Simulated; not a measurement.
# ReBa2Cl6, a composed functional: a self-consistent calculation at fixed positions

Program: an electronic-structure code (development build), plane waves with its own PAW datasets. The cell is a known structure type with other elements put in, then strained and with its atoms displaced. It was generated, and needn't be a real material.

## Input

Lengths are in Å, energies in eV and positions fractional. Keys for the starting density, mixing and convergence are left out.

```yaml
crystal:
  lattice:
    - [-0.155471, 5.04472, 5.002769]
    - [4.935521, -0.031887, 4.879185]
    - [4.844758, 4.830373, 0.058876]
  atoms:
    - { symbol: Re, position: [0.994167, 0.023669, 0.999232] }
    - { symbol: Ba, position: [0.244659, 0.256117, 0.252008] }
    - { symbol: Ba, position: [0.731737, 0.738674, 0.779859] }
    - { symbol: Cl, position: [0.755505, 0.235517, 0.255452] }
    - { symbol: Cl, position: [0.241007, 0.751615, 0.241214] }
    - { symbol: Cl, position: [0.228451, 0.763365, 0.748278] }
    - { symbol: Cl, position: [0.773729, 0.217555, 0.752559] }
    - { symbol: Cl, position: [0.246662, 0.254894, 0.750811] }
    - { symbol: Cl, position: [0.78506, 0.774266, 0.195298] }
kpoints:
  mp_grid: { grid: [3, 3, 3], shift: [0.5, 0.5, 0.5] }
magnetization:
  spin_polarized: false
scf:
  occupations: { method: fermi_dirac }
  lower_state_search: "off"
hamiltonian:
  pseudopotentials: { kind: paw }
  xc: { exchange: r2scan, correlation: pbesol }
basis:
  ecutwfc: 500
```

## Result

- Free energy: -29378.7655 eV per cell, -3264.3073 eV per atom (its zero depends on the PAW datasets)
- Energy extrapolated to zero smearing: -29378.6592 eV per cell
- Valence electrons: 77
- k-points at the start of the run: 14
- Spin: not polarised

Electrons near each atom are the smooth valence density's integral over a sphere (radii in Å: Re 1.40, Ba 1.40, Cl 1.28). The spheres may overlap, only waves up to 11 Å⁻¹ are summed, and the values aren't ionic charges.

| Atom | Electrons |
|---|---|
| Re 1 | 13.91 |
| Ba 2 | 7.25 |
| Ba 3 | 7.25 |
| Cl 4 | 6.35 |
| Cl 5 | 6.31 |
| Cl 6 | 6.28 |
| Cl 7 | 6.36 |
| Cl 8 | 6.33 |
| Cl 9 | 6.41 |

Long-wave Fourier components of the smooth valence density, as its integral over the cell times exp(-iG·r), in electrons:

| h k l | d, Å | Re | Im |
|---|---|---|---|
| 1 0 0 | 5.898 | 15.7 | 0.24 |
| 0 1 0 | 5.704 | 14.5 | -1.78 |
| 1 1 1 | 5.658 | 12.6 | -1.32 |
| 0 0 1 | 5.568 | 15.6 | 0.33 |
| 0 1 1 | 4.963 | 10.2 | 1.58 |
| 1 0 1 | 4.946 | 10.5 | 2.31 |
| 1 1 0 | 4.909 | 10.8 | 0.73 |
| 1 -1 0 | 3.593 | 10.1 | 3.11 |
| 2 1 1 | 3.550 | 9.85 | 1.50 |
| 1 0 -1 | 3.511 | 10.1 | 2.91 |
| 1 2 1 | 3.470 | 9.12 | -0.44 |
| 0 1 -1 | 3.422 | 9.63 | 1.10 |
| 1 1 2 | 3.420 | 9.07 | -1.74 |
| 2 0 1 | 3.057 | 8.50 | 0.92 |

This state isn't known to be the ground state.
